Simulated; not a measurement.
# Sn10Li4, a composed functional: a self-consistent calculation at fixed positions

Program: an electronic-structure code (development build), plane waves with its own PAW datasets. The cell is a crystal's, with a point defect. It was generated, and needn't be a real material.

## Input

Lengths are in Å, energies in eV and positions fractional. Keys for the starting density, mixing and convergence are left out.

```yaml
crystal:
  lattice:
    - [10.392183, 0.115496, 0.134075]
    - [0.115496, 10.369846, -0.278238]
    - [0.040781, -0.084631, 3.140493]
  atoms:
    - { symbol: Sn, position: [0.293728, 0.430904, 0.000398] }
    - { symbol: Sn, position: [0.56935, 0.291648, 0.010863] }
    - { symbol: Sn, position: [0.69792, 0.564651, 0.998631] }
    - { symbol: Sn, position: [0.429321, 0.707661, 0.003234] }
    - { symbol: Sn, position: [0.791497, 0.064259, 0.028835] }
    - { symbol: Sn, position: [0.069053, 0.201818, 0.007347] }
    - { symbol: Li, position: [0.203556, 0.928663, 0.014002] }
    - { symbol: Sn, position: [0.931193, 0.793761, 0.006375] }
    - { symbol: Sn, position: [0.17235, 0.673799, 0.500151] }
    - { symbol: Li, position: [0.327707, 0.172087, 0.507228] }
    - { symbol: Li, position: [0.825356, 0.33157, 0.497962] }
    - { symbol: Li, position: [0.675611, 0.81843, 0.508861] }
    - { symbol: Sn, position: [0.001814, 0.500512, 0.030188] }
    - { symbol: Sn, position: [0.500362, 0.994511, 0.992268] }
kpoints:
  mp_grid: { grid: [2, 2, 6], shift: [0.0, 0.5, 0.0] }
magnetization:
  spin_polarized: false
scf:
  occupations: { method: fermi_dirac }
  lower_state_search: "off"
hamiltonian:
  pseudopotentials: { kind: paw }
  xc: { exchange: { rpw86: 0.27, slater: 0.73 }, correlation: pbe }
basis:
  ecutwfc: 420
```

## Result

- Free energy: -59710.0796 eV per cell, -4265.0057 eV per atom (its zero depends on the PAW datasets)
- Energy extrapolated to zero smearing: -59709.9778 eV per cell
- Valence electrons: 152
- k-points at the start of the run: 12
- Spin: not polarised

Electrons near each atom are the smooth valence density's integral over a sphere (radii in Å: Sn 1.40, Li 1.40). The spheres may overlap, only waves up to 11 Å⁻¹ are summed, and the values aren't ionic charges.

| Atom | Electrons |
|---|---|
| Sn 1 | 12.19 |
| Sn 2 | 12.16 |
| Sn 3 | 12.17 |
| Sn 4 | 12.20 |
| Sn 5 | 12.15 |
| Sn 6 | 12.15 |
| Li 7 | 2.48 |
| Sn 8 | 12.19 |
| Sn 9 | 12.29 |
| Li 10 | 2.60 |
| Li 11 | 2.60 |
| Li 12 | 2.64 |
| Sn 13 | 12.27 |
| Sn 14 | 12.21 |

Long-wave Fourier components of the smooth valence density, as its integral over the cell times exp(-iG·r), in electrons:

| h k l | d, Å | Re | Im |
|---|---|---|---|
| 1 0 0 | 10.387 | 1.32 | 0.53 |
| 0 1 0 | 10.357 | -13.8 | 5.62 |
| 1 1 0 | 7.421 | -2.66 | 15.6 |
| 1 -1 0 | 7.250 | -10.5 | 9.96 |
| 2 0 0 | 5.194 | 10.9 | -4.22 |
| 0 2 0 | 5.178 | -2.12 | -13.2 |
| 2 1 0 | 4.687 | -2.74 | 7.42 |
| 1 2 0 | 4.678 | -1.42 | 4.73 |
| 2 -1 0 | 4.600 | 19.9 | 8.59 |
| 1 -2 0 | 4.592 | -5.92 | 15.8 |
| 2 2 0 | 3.711 | -23.3 | 12.9 |
| 2 -2 0 | 3.625 | -4.35 | -2.52 |
| 3 0 0 | 3.462 | -0.33 | -3.88 |
| 0 3 0 | 3.452 | 4.19 | -7.82 |

This state isn't known to be the ground state.
